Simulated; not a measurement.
# CuCd2P2O8, LDA: a self-consistent calculation at fixed positions

Program: an electronic-structure code (development build), plane waves with its own PAW datasets. The cell is a slab in vacuum. It was generated, and needn't be a real material.

## Input

Lengths are in Å, energies in eV and positions fractional. Keys for the starting density, mixing and convergence are left out.

```yaml
crystal:
  lattice:
    - [6.513833, 0.0, 0.0]
    - [1.62257, -5.507498, 0.0]
    - [0.0, 0.0, 20.52894977]
  atoms:
    - { symbol: Cu, position: [0.001717, 0.158514, 0.50379097], spin: 1.0 }
    - { symbol: Cd, position: [0.283826, 0.5494, 0.56867797] }
    - { symbol: Cd, position: [0.702909, 0.746615, 0.43001394] }
    - { symbol: P, position: [0.78124, 0.572424, 0.58595057] }
    - { symbol: P, position: [0.196223, 0.711673, 0.41404943] }
    - { symbol: O, position: [0.328694, 0.466741, 0.44835225] }
    - { symbol: O, position: [0.685863, 0.799472, 0.54090388] }
    - { symbol: O, position: [0.150732, 0.940211, 0.56900792] }
    - { symbol: O, position: [0.854481, 0.353217, 0.42814837] }
    - { symbol: O, position: [0.013526, 0.445298, 0.55203869] }
    - { symbol: O, position: [0.017746, 0.853496, 0.44907237] }
    - { symbol: O, position: [0.632873, 0.409155, 0.57852032] }
    - { symbol: O, position: [0.346839, 0.919793, 0.41994797] }
kpoints:
  mp_grid: { grid: [3, 3, 1], shift: [0.0, 0.5, 0.0] }
magnetization:
  spin_polarized: true
scf:
  occupations: { method: fermi_dirac }
hamiltonian:
  pseudopotentials: { kind: paw }
  xc: lda
efield:
  axis: 3
  dipole_correction: true
  amplitude: -0.104
basis:
  ecutwfc: 420
```

## Result

- Free energy: -28673.4989 eV per cell, -2205.6538 eV per atom (its zero depends on the PAW datasets)
- Energy extrapolated to zero smearing: -28673.4019 eV per cell
- Valence electrons: 117
- k-points at the start of the run: 5
- Spin: collinear
- Total spin moment of the cell: about 1.1 μB

Electrons near each atom are the smooth valence density's integral over a sphere (radii in Å: Cu 1.40, Cd 1.40, P 1.39, O 0.95). The spheres may overlap, only waves up to 11 Å⁻¹ are summed, and the values aren't ionic charges. The spin moments are the program's own, from other spheres that don't overlap.

| Atom | Electrons | Spin moment, μB |
|---|---|---|
| Cu 1 | 18.79 | 0.28 |
| Cd 2 | 18.74 | 0.01 |
| Cd 3 | 18.61 | 0.00 |
| P 4 | 7.62 | -0.02 |
| P 5 | 7.83 | 0.00 |
| O 6 | 5.66 | 0.01 |
| O 7 | 5.73 | -0.01 |
| O 8 | 5.41 | 0.41 |
| O 9 | 5.36 | 0.47 |
| O 10 | 5.77 | 0.00 |
| O 11 | 5.96 | 0.00 |
| O 12 | 5.78 | -0.02 |
| O 13 | 5.54 | 0.00 |

Long-wave Fourier components of the smooth valence density, as the integral over the cell of the density times exp(-iG·r), in electrons:

| h k l | d, Å | Re | Im |
|---|---|---|---|
| 0 0 1 | 20.529 | -107 | -0.18 |
| 0 0 2 | 10.264 | 80.4 | 0.10 |
| 0 0 3 | 6.843 | -44.3 | 0.40 |
| 1 0 0 | 6.248 | 16.5 | -1.87 |
| 1 0 1 | 5.978 | -9.30 | 2.52 |
| 1 0 -1 | 5.978 | -24.2 | 0.89 |
| 0 1 0 | 5.508 | -14.8 | 16.8 |
| 1 0 2 | 5.337 | 3.77 | -2.78 |
| 1 0 -2 | 5.337 | 31.2 | 0.32 |
| 0 1 1 | 5.319 | 18.8 | -22.8 |
| 0 1 -1 | 5.319 | 6.01 | -4.96 |
| 0 0 4 | 5.132 | 8.04 | -1.33 |
| 1 1 0 | 4.870 | 7.40 | -13.5 |
| 0 1 2 | 4.853 | -17.2 | 21.5 |

This state isn't known to be the ground state.
